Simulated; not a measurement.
# Au2Cl6Cs2, PBE: a self-consistent calculation at fixed positions

Program: an electronic-structure code (development build), plane waves with its own PAW datasets. The cell is strained, with displaced atoms. It was generated, and needn't be a real material.

## Input

Lengths are in Å, energies in eV and positions fractional. Keys for the starting density, mixing and convergence are left out.

```yaml
crystal:
  lattice:
    - [0.012725, 7.008928, 0.038934]
    - [7.113475, 0.012725, -0.128746]
    - [3.656718, 3.482516, -5.358193]
  atoms:
    - { symbol: Au, position: [0.507338, 0.497204, 0.992328] }
    - { symbol: Cl, position: [0.234363, 0.224531, 0.545951] }
    - { symbol: Cl, position: [0.767887, 0.773984, 0.451936] }
    - { symbol: Cs, position: [0.746037, 0.25317, 0.495625] }
    - { symbol: Cs, position: [0.248864, 0.743425, 0.504351] }
    - { symbol: Cl, position: [0.271737, 0.28241, 0.996115] }
    - { symbol: Cl, position: [0.278488, 0.73095, 0.989293] }
    - { symbol: Cl, position: [0.725531, 0.721842, 0.004037] }
    - { symbol: Cl, position: [0.721271, 0.257434, 0.005645] }
    - { symbol: Au, position: [0.000185, 0.999065, 0.998183] }
kpoints:
  mp_grid: { grid: [3, 3, 4], shift: [0.5, 0.0, 0.5] }
magnetization:
  spin_polarized: false
scf:
  occupations: { method: fermi_dirac }
  lower_state_search: "off"
hamiltonian:
  pseudopotentials: { kind: paw }
  xc: pbe
basis:
  ecutwfc: 420
```

## Result

- Free energy: -44126.8679 eV per cell, -4412.6868 eV per atom (its zero depends on the PAW datasets)
- Energy extrapolated to zero smearing: -44126.8631 eV per cell
- Valence electrons: 98
- k-points at the start of the run: 18
- Spin: not polarised

Electrons near each atom are the smooth valence density's integral over a sphere (radii in Å: Au 1.40, Cl 1.28, Cs 1.40). The spheres may overlap, only waves up to 11 Å⁻¹ are summed, and the values aren't ionic charges.

| Atom | Electrons |
|---|---|
| Au 1 | 18.17 |
| Cl 2 | 6.24 |
| Cl 3 | 6.24 |
| Cs 4 | 6.69 |
| Cs 5 | 6.69 |
| Cl 6 | 6.33 |
| Cl 7 | 6.28 |
| Cl 8 | 6.30 |
| Cl 9 | 6.31 |
| Au 10 | 17.78 |

Long-wave Fourier components of the smooth valence density, as the integral over the cell of the density times exp(-iG·r), in electrons:

| h k l | d, Å | Re | Im |
|---|---|---|---|
| 0 1 1 | 6.008 | -1.73 | -0.82 |
| 1 0 0 | 5.880 | -2.58 | 0.70 |
| 1 0 1 | 5.820 | -0.13 | 0.10 |
| 0 1 0 | 5.813 | -1.68 | -0.19 |
| 0 0 1 | 5.311 | 31.4 | 1.05 |
| 1 1 1 | 5.001 | 31.2 | 0.93 |
| 1 -1 0 | 4.982 | 31.0 | -0.68 |
| 1 -1 -1 | 3.694 | 27.1 | -0.92 |
| 1 1 2 | 3.673 | 27.2 | 2.07 |
| 1 1 0 | 3.610 | 26.8 | 0.28 |
| 1 -1 1 | 3.575 | 26.5 | 0.28 |
| 0 2 1 | 3.555 | 26.6 | 1.19 |
| 2 0 1 | 3.504 | 26.2 | -0.55 |
| 0 1 2 | 3.215 | -5.39 | -1.17 |

This state isn't known to be the ground state.
